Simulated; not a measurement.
# CuHoO2, ωPBEh: a self-consistent calculation at fixed positions

Program: an electronic-structure code (development build), plane waves with its own PAW datasets. The cell is a known structure type with other elements put in, at an estimated volume. It was generated, and needn't be a real material.

## Input

Lengths are in Å, energies in eV and positions fractional. Keys for the starting density, mixing and convergence are left out.

```yaml
crystal:
  lattice:
    - [1.763958, 3.055263, 0.0]
    - [-1.763958, 3.055263, 0.0]
    - [0.0, -2.036842, 5.529984]
  atoms:
    - { symbol: Cu, position: [0.0, 0.0, 0.0], spin: 1.0 }
    - { symbol: Ho, position: [0.5, 0.5, 0.5], spin: -4.0 }
    - { symbol: O, position: [0.108, 0.108, 0.324], spin: 0.0 }
    - { symbol: O, position: [0.892, 0.892, 0.676], spin: 0.0 }
kpoints:
  mp_grid: { grid: [4, 4, 2], shift: [0, 0, 0] }
magnetization:
  spin_polarized: true
scf:
  occupations: { method: fermi_dirac, width: 0.0487 }
hamiltonian:
  pseudopotentials: { kind: paw }
  xc: wpbeh
basis:
  ecutwfc: 420
```

## Result

The hybrid ran on the mesh above. Its free energy and density were then corrected to a 6×6×3 mesh, by adding the change that a PBE run showed between the two meshes.

- Free energy: -19076.6560 eV per cell, -4769.1640 eV per atom (its zero depends on the PAW datasets)
- Valence electrons: 52
- Spin: collinear
- Total spin moment of the cell: about -4.0 μB

Electrons near each atom are the smooth valence density's integral over a sphere (radii in Å: Cu 1.40, Ho 1.40, O 0.95). The spheres may overlap, only waves up to 11 Å⁻¹ are summed, and the values aren't ionic charges. The spin moments are the program's own, from other spheres that don't overlap.

| Atom | Electrons | Spin moment, μB |
|---|---|---|
| Cu 1 | 19.23 | 0.00 |
| Ho 2 | 18.99 | -3.95 |
| O 3 | 5.82 | 0.00 |
| O 4 | 5.82 | 0.00 |

Long-wave Fourier components of the smooth valence density, as its integral over the cell times exp(-iG·r), in electrons:

| h k l | d, Å | Re | Im |
|---|---|---|---|
| 0 0 1 | 5.530 | -5.50 | 0.00 |
| 0 1 0 | 3.005 | 8.27 | 0.00 |
| 1 0 0 | 3.005 | 8.27 | 0.00 |
| 1 1 -1 | 3.005 | 8.27 | 0.00 |
| 0 1 -1 | 2.867 | 29.1 | 0.00 |
| 1 0 -1 | 2.867 | 29.1 | 0.00 |
| 1 1 0 | 2.867 | 29.1 | 0.00 |
| 0 0 2 | 2.765 | 21.7 | 0.00 |
| 0 1 1 | 2.460 | 17.6 | 0.00 |
| 1 0 1 | 2.460 | 17.6 | 0.00 |
| 1 1 -2 | 2.460 | 17.6 | 0.00 |
| 0 1 -2 | 2.248 | -5.05 | 0.00 |
| 1 0 -2 | 2.248 | -5.05 | 0.00 |
| 1 1 1 | 2.248 | -5.05 | 0.00 |

This state isn't known to be the ground state. A hybrid can settle in a wrong state on a partly filled d or f shell, so these values are doubtful.
